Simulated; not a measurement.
# Co5La, a composed functional +U: a self-consistent calculation at fixed positions

Program: an electronic-structure code (development build), plane waves with its own PAW datasets. The cell is strained, with displaced atoms. It was generated, and needn't be a real material.

## Input

Lengths are in Å, energies in eV and positions fractional. Keys for the starting density, mixing and convergence are left out.

```yaml
crystal:
  lattice:
    - [2.587024, 4.474995, 0.007725]
    - [-2.588453, 4.47582, -0.040357]
    - [0.037363, -0.01464, 4.01889]
  atoms:
    - { symbol: Co, position: [0.344762, 0.334659, 0.010393] }
    - { symbol: Co, position: [0.612172, 0.688802, 0.053562] }
    - { symbol: La, position: [0.958515, 0.033566, 0.962952] }
    - { symbol: Co, position: [0.519173, 0.476228, 0.492322] }
    - { symbol: Co, position: [0.515848, 0.006194, 0.503669] }
    - { symbol: Co, position: [0.921356, 0.569122, 0.547935] }
kpoints:
  mp_grid: { grid: [4, 4, 5], shift: [0.5, 0.0, 0.0] }
magnetization:
  spin_polarized: false
scf:
  occupations: { method: fermi_dirac }
  lower_state_search: "off"
hamiltonian:
  pseudopotentials: { kind: paw }
  xc:
    exchange: { pbe: { weight: 1.0, kappa: 1.052, mu: 0.125 } }
    correlation: { pbe: { weight: 1.0, beta: 0.036 } }
  hubbard:
    projectors: all-electron-ortho-atomic
    sites: [{ species: Co, l: d, u_eff: 1.51 }]
basis:
  ecutwfc: 420
```

## Result

- Free energy: -31650.2955 eV per cell, -5275.0493 eV per atom (its zero depends on the PAW datasets)
- Energy extrapolated to zero smearing: -31650.0840 eV per cell
- Valence electrons: 96
- k-points at the start of the run: 40
- Spin: not polarised

Electrons near each atom are the smooth valence density's integral over a sphere (radii in Å: Co 1.39, La 1.40). The spheres may overlap, only waves up to 11 Å⁻¹ are summed, and the values aren't ionic charges.

| Atom | Electrons |
|---|---|
| Co 1 | 16.65 |
| Co 2 | 16.83 |
| La 3 | 8.31 |
| Co 4 | 16.83 |
| Co 5 | 16.87 |
| Co 6 | 16.75 |

Eigenvalues of the Hubbard occupation matrices (for one spin):

- Co 1 3d: 0.73 0.74 0.81 0.83 0.86
- Co 2 3d: 0.71 0.75 0.79 0.84 0.87
- Co 4 3d: 0.72 0.73 0.77 0.86 0.87
- Co 5 3d: 0.72 0.74 0.77 0.85 0.87
- Co 6 3d: 0.72 0.75 0.77 0.85 0.88

Long-wave Fourier components of the smooth valence density, as its integral over the cell times exp(-iG·r), in electrons:

| h k l | d, Å | Re | Im |
|---|---|---|---|
| 0 1 0 | 4.480 | -19.6 | 2.97 |
| 1 0 0 | 4.479 | -29.3 | 9.35 |
| 1 1 0 | 4.475 | -18.8 | 1.25 |
| 0 0 1 | 4.018 | -8.48 | -0.37 |
| 0 1 -1 | 3.021 | 2.08 | -3.77 |
| 1 0 1 | 3.010 | 2.16 | -2.05 |
| 1 1 -1 | 3.001 | 9.74 | 0.93 |
| 1 1 1 | 2.979 | 3.54 | -3.15 |
| 1 0 -1 | 2.973 | 1.99 | -18.3 |
| 0 1 1 | 2.962 | 5.35 | -2.94 |
| 1 -1 0 | 2.587 | 17.0 | -5.74 |
| 1 2 0 | 2.585 | 14.0 | -5.00 |
| 2 1 0 | 2.584 | 13.9 | -2.68 |
| 0 2 0 | 2.240 | 16.4 | -4.68 |

This state isn't known to be the ground state.
